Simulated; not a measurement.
# Br4S4, a composed functional: a self-consistent calculation at fixed positions

Program: an electronic-structure code (development build), plane waves with its own PAW datasets. The cell matches entry 7222753 of the Crystallography Open Database, at 0.986 times its volume per atom.

## Input

Lengths are in Å, energies in eV and positions fractional. Keys for the starting density, mixing and convergence are left out.

```yaml
crystal:
  lattice:
    - [-13.425389, 0.0, 0.0]
    - [0.0, -3.377744, 2.609939]
    - [0.0, 3.377744, 2.609939]
  atoms:
    - { symbol: Br, position: [0.83814, 0.94333, 0.05667] }
    - { symbol: Br, position: [0.16186, 0.05667, 0.94333] }
    - { symbol: Br, position: [0.66186, 0.44333, 0.55667] }
    - { symbol: Br, position: [0.33814, 0.55667, 0.44333] }
    - { symbol: S, position: [0.9532, 0.1903, 0.4087] }
    - { symbol: S, position: [0.0468, 0.4087, 0.1903] }
    - { symbol: S, position: [0.5468, 0.6903, 0.9087] }
    - { symbol: S, position: [0.4532, 0.9087, 0.6903] }
kpoints:
  mp_grid: { grid: [1, 3, 3], shift: [0, 0, 0] }
magnetization:
  spin_polarized: false
scf:
  occupations: { method: fermi_dirac, width: 0.0187 }
hamiltonian:
  pseudopotentials: { kind: paw }
  xc:
    exchange: pbe
    correlation: pbe
    exx: { coeff: 0.365, omega: 0.248 }
basis:
  ecutwfc: 420
```

## Result

The hybrid ran on the mesh above. Its free energy and density were then corrected to a 2×4×4 mesh, by adding the change that a PBE run showed between the two meshes.

- Free energy: -14754.2623 eV per cell, -1844.2828 eV per atom (its zero depends on the PAW datasets)
- Valence electrons: 52
- k-points at the start of the run: 4
- Spin: not polarised

Electrons near each atom are the smooth valence density's integral over a sphere (radii in Å: Br 1.40, S 1.32). The spheres may overlap, only waves up to 11 Å⁻¹ are summed, and the values aren't ionic charges.

| Atom | Electrons |
|---|---|
| Br 1 | 6.09 |
| Br 2 | 6.09 |
| Br 3 | 6.09 |
| Br 4 | 6.09 |
| S 5 | 5.51 |
| S 6 | 5.51 |
| S 7 | 5.51 |
| S 8 | 5.51 |

Long-wave Fourier components of the smooth valence density, as its integral over the cell times exp(-iG·r), in electrons:

| h k l | d, Å | Re | Im |
|---|---|---|---|
| 2 0 0 | 6.713 | 6.20 | 0.00 |
| 1 0 1 | 3.948 | 4.83 | -10.0 |
| 1 0 -1 | 3.948 | 4.83 | 10.0 |
| 1 1 0 | 3.948 | 4.83 | -10.0 |
| 1 -1 0 | 3.948 | 4.83 | 10.0 |
| 2 0 1 | 3.518 | 3.10 | -3.99 |
| 2 0 -1 | 3.518 | -3.10 | -3.99 |
| 2 1 0 | 3.518 | -3.10 | 3.99 |
| 2 -1 0 | 3.518 | 3.10 | 3.99 |
| 0 1 -1 | 3.378 | 12.5 | 0.00 |
| 4 0 0 | 3.356 | -3.57 | 0.00 |
| 1 1 -1 | 3.276 | -10.3 | 0.00 |
| 1 -1 1 | 3.276 | 10.3 | 0.00 |
| 3 0 1 | 3.035 | -12.2 | -4.75 |

This state isn't known to be the ground state.
